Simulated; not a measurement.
# Ti2O6Eu2, PBE: a self-consistent calculation at fixed positions

Program: an electronic-structure code (development build), plane waves with its own PAW datasets. The cell is disordered. It was generated, and needn't be a real material.

## Input

Lengths are in Å, energies in eV and positions fractional. Keys for the starting density, mixing and convergence are left out.

```yaml
crystal:
  lattice:
    - [5.358084, -0.608661, -0.451994]
    - [0.352658, 5.20769, -0.391516]
    - [0.956911, -0.35897, 4.561159]
  atoms:
    - { symbol: Ti, position: [0.825966, 0.30101, 0.465653] }
    - { symbol: Ti, position: [0.513164, 0.891002, 0.599212] }
    - { symbol: O, position: [0.353784, 0.742481, 0.199977] }
    - { symbol: O, position: [0.608681, 0.471201, 0.872166] }
    - { symbol: O, position: [0.292264, 0.623404, 0.877533] }
    - { symbol: O, position: [0.457749, 0.473566, 0.595317] }
    - { symbol: O, position: [0.099699, 0.896355, 0.449617] }
    - { symbol: O, position: [0.188916, 0.339828, 0.747813] }
    - { symbol: Eu, position: [0.344886, 0.202727, 0.171075] }
    - { symbol: Eu, position: [0.889313, 0.826158, 0.99916] }
kpoints:
  mp_grid: { grid: [4, 4, 4], shift: [0.0, 0.0, 0.5] }
magnetization:
  spin_polarized: false
scf:
  occupations: { method: fermi_dirac }
  lower_state_search: "off"
hamiltonian:
  pseudopotentials: { kind: paw }
  xc: pbe
basis:
  ecutwfc: 420
```

## Result

- Free energy: -25909.9010 eV per cell, -2590.9901 eV per atom (its zero depends on the PAW datasets)
- Energy extrapolated to zero smearing: -25909.1500 eV per cell
- Valence electrons: 94
- k-points at the start of the run: 32
- Spin: not polarised

Electrons near each atom are the smooth valence density's integral over a sphere (radii in Å: Ti 1.40, O 0.95, Eu 1.40). The spheres may overlap, only waves up to 11 Å⁻¹ are summed, and the values aren't ionic charges.

| Atom | Electrons |
|---|---|
| Ti 1 | 10.81 |
| Ti 2 | 10.91 |
| O 3 | 5.58 |
| O 4 | 5.62 |
| O 5 | 5.69 |
| O 6 | 5.72 |
| O 7 | 5.51 |
| O 8 | 5.57 |
| Eu 9 | 14.98 |
| Eu 10 | 14.85 |

Long-wave Fourier components of the smooth valence density, as the integral over the cell of the density times exp(-iG·r), in electrons:

| h k l | d, Å | Re | Im |
|---|---|---|---|
| 1 0 0 | 5.364 | -10.2 | -8.55 |
| 0 1 0 | 5.185 | 1.65 | 1.87 |
| 0 0 1 | 4.594 | 1.79 | 1.03 |
| 1 -1 0 | 3.769 | 9.44 | -2.76 |
| 1 0 1 | 3.729 | -1.17 | -6.30 |
| 1 1 0 | 3.688 | 2.65 | 4.07 |
| 0 1 -1 | 3.688 | 4.33 | 20.2 |
| 1 0 -1 | 3.291 | 8.83 | -0.73 |
| 0 1 1 | 3.234 | -6.86 | -1.31 |
| 1 -1 1 | 3.219 | 6.18 | -6.78 |
| 1 1 -1 | 2.886 | -7.07 | 14.3 |
| 1 1 1 | 2.866 | -7.57 | 17.9 |
| 2 0 0 | 2.682 | -0.79 | 17.8 |
| 1 -1 -1 | 2.682 | 26.5 | -8.31 |

This state isn't known to be the ground state. Spin polarisation was switched off, and a magnetic state may lie much lower.
